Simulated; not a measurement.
# CrO2H, a composed functional: a self-consistent calculation at fixed positions

Program: an electronic-structure code (development build), plane waves with its own PAW datasets. The cell is strained, with displaced atoms. It was generated, and needn't be a real material.

## Input

Lengths are in Å, energies in eV and positions fractional. Keys for the starting density, mixing and convergence are left out.

```yaml
crystal:
  lattice:
    - [2.957455, 0.000631, -0.003635]
    - [-1.478181, 2.584135, 0.004158]
    - [-1.483984, 0.865207, 4.373675]
  atoms:
    - { symbol: Cr, position: [0.05105, 0.047236, 0.002365], spin: 3.0 }
    - { symbol: O, position: [0.621584, 0.431334, 0.822766], spin: 0.0 }
    - { symbol: O, position: [0.416909, 0.595228, 0.256407], spin: 0.0 }
    - { symbol: H, position: [0.494535, 0.527743, 0.472334], spin: 0.0 }
kpoints:
  mp_grid: { grid: [4, 4, 3], shift: [0, 0, 0] }
magnetization:
  spin_polarized: true
scf:
  occupations: { method: cold, width: 0.08 }
hamiltonian:
  pseudopotentials: { kind: paw }
  xc: { exchange: pbe, correlation: pbe, exx: { coeff: 0.218 } }
basis:
  ecutwfc: 420
```

## Result

The hybrid ran on the mesh above. Its free energy and density were then corrected to a 7×7×4 mesh, by adding the change that a PBE run showed between the two meshes.

- Free energy: -4529.4439 eV per cell, -1132.3610 eV per atom (its zero depends on the PAW datasets)
- Valence electrons: 27
- k-points at the start of the run: 26
- Spin: collinear
- Total spin moment of the cell: about 3.0 μB

Electrons near each atom are the smooth valence density's integral over a sphere (radii in Å: Cr 1.40, O 0.95, H 0.66). The spheres may overlap, only waves up to 11 Å⁻¹ are summed, and the values aren't ionic charges. The spin moments are the program's own, from other spheres that don't overlap.

| Atom | Electrons | Spin moment, μB |
|---|---|---|
| Cr 1 | 14.44 | 2.28 |
| O 2 | 5.90 | 0.03 |
| O 3 | 6.00 | 0.01 |
| H 4 | 1.15 | 0.00 |

Long-wave Fourier components of the smooth valence density, as the integral over the cell of the density times exp(-iG·r), in electrons:

| h k l | d, Å | Re | Im |
|---|---|---|---|
| 0 0 1 | 4.371 | 12.6 | -0.84 |
| 0 1 0 | 2.535 | 0.51 | -1.78 |
| 1 -1 -1 | 2.520 | 1.45 | -1.47 |
| 1 0 0 | 2.519 | 1.04 | -1.82 |
| 0 1 1 | 2.406 | 10.1 | -3.19 |
| 1 0 -1 | 2.392 | 11.1 | -1.99 |
| 1 -1 0 | 2.387 | 11.3 | -0.23 |
| 0 0 2 | 2.186 | 2.03 | 2.92 |
| 0 1 -1 | 2.028 | 2.71 | -2.72 |
| 1 -1 -2 | 2.024 | 2.94 | -2.10 |
| 1 0 1 | 2.020 | 2.31 | -0.43 |
| 0 1 2 | 1.843 | 9.95 | -4.99 |
| 1 0 -2 | 1.836 | 10.4 | 0.35 |
| 1 -1 1 | 1.831 | 10.8 | -1.86 |

This state isn't known to be the ground state. The atoms' spin moments are those before the correction to the finer mesh. A hybrid can settle in a wrong state on a partly filled d or f shell, so these values are doubtful.
